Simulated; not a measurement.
# O6B2Gd2, PBE +U: a self-consistent calculation at fixed positions

Program: an electronic-structure code (development build), plane waves with its own PAW datasets. The cell matches entry 4001742 of the Crystallography Open Database, at 1.006 times its volume per atom.

## Input

Lengths are in Å, energies in eV and positions fractional. Keys for the starting density, mixing and convergence are left out.

```yaml
crystal:
  lattice:
    - [4.12314997, 0.0, 0.0]
    - [-2.06157499, 3.57075167, 0.0]
    - [0.0, 0.0, 8.60818015]
  atoms:
    - { symbol: O, position: [0.148, 0.296, 0.25] }
    - { symbol: O, position: [0.852, 0.148, 0.75] }
    - { symbol: O, position: [0.704, 0.852, 0.25] }
    - { symbol: O, position: [0.852, 0.704, 0.75] }
    - { symbol: O, position: [0.148, 0.852, 0.25] }
    - { symbol: O, position: [0.296, 0.148, 0.75] }
    - { symbol: B, position: [0.3333, 0.6667, 0.25] }
    - { symbol: B, position: [0.6666, 0.3333, 0.75] }
    - { symbol: Gd, position: [0.0, 0.0, 0.0] }
    - { symbol: Gd, position: [0.0, 0.0, 0.5] }
kpoints:
  mp_grid: { grid: [5, 5, 2], shift: [0.0, 0.0, 0.0] }
magnetization:
  spin_polarized: true
scf:
  occupations: { method: fermi_dirac }
hamiltonian:
  pseudopotentials: { kind: paw }
  xc: pbe
  hubbard:
    projectors: all-electron-ortho-atomic
    sites: [{ species: Gd, l: f, u_eff: 3.86 }]
basis:
  ecutwfc: 420
```

## Result

- Free energy: -22375.4044 eV per cell, -2237.5404 eV per atom (its zero depends on the PAW datasets)
- Energy extrapolated to zero smearing: -22375.3333 eV per cell
- Valence electrons: 78
- k-points at the start of the run: 18
- Spin: collinear
- Total spin moment of the cell: about 15.0 μB

Electrons near each atom are the smooth valence density's integral over a sphere (radii in Å: O 0.95, B 1.15, Gd 1.40). The spheres may overlap, only waves up to 11 Å⁻¹ are summed, and the values aren't ionic charges. The spin moments are the program's own, from other spheres that don't overlap.

| Atom | Electrons | Spin moment, μB |
|---|---|---|
| O 1 | 5.93 | -0.01 |
| O 2 | 5.93 | -0.01 |
| O 3 | 5.93 | -0.01 |
| O 4 | 5.93 | -0.01 |
| O 5 | 5.93 | -0.01 |
| O 6 | 5.93 | -0.01 |
| B 7 | 6.15 | 0.00 |
| B 8 | 6.15 | 0.00 |
| Gd 9 | 15.69 | 6.96 |
| Gd 10 | 15.69 | 6.96 |

Long-wave Fourier components of the smooth valence density, as its integral over the cell times exp(-iG·r), in electrons:

| h k l | d, Å | Re | Im |
|---|---|---|---|
| 0 0 2 | 4.304 | -9.16 | 0.00 |
| 1 0 0 | 3.571 | 31.0 | 0.00 |
| 1 -1 0 | 3.571 | 31.0 | 0.00 |
| 0 1 0 | 3.571 | 31.0 | 0.00 |
| 1 -1 1 | 3.298 | 8.56 | 0.00 |
| 1 -1 -1 | 3.298 | -8.56 | 0.00 |
| 1 0 1 | 3.298 | -8.56 | 0.00 |
| 1 0 -1 | 3.298 | 8.56 | 0.00 |
| 0 1 1 | 3.298 | 8.56 | 0.00 |
| 0 1 -1 | 3.298 | -8.56 | 0.00 |
| 1 -1 2 | 2.748 | 12.8 | 0.00 |
| 1 -1 -2 | 2.748 | 12.8 | 0.00 |
| 1 0 2 | 2.748 | 12.8 | 0.00 |
| 1 0 -2 | 2.748 | 12.8 | 0.00 |

This state isn't known to be the ground state.
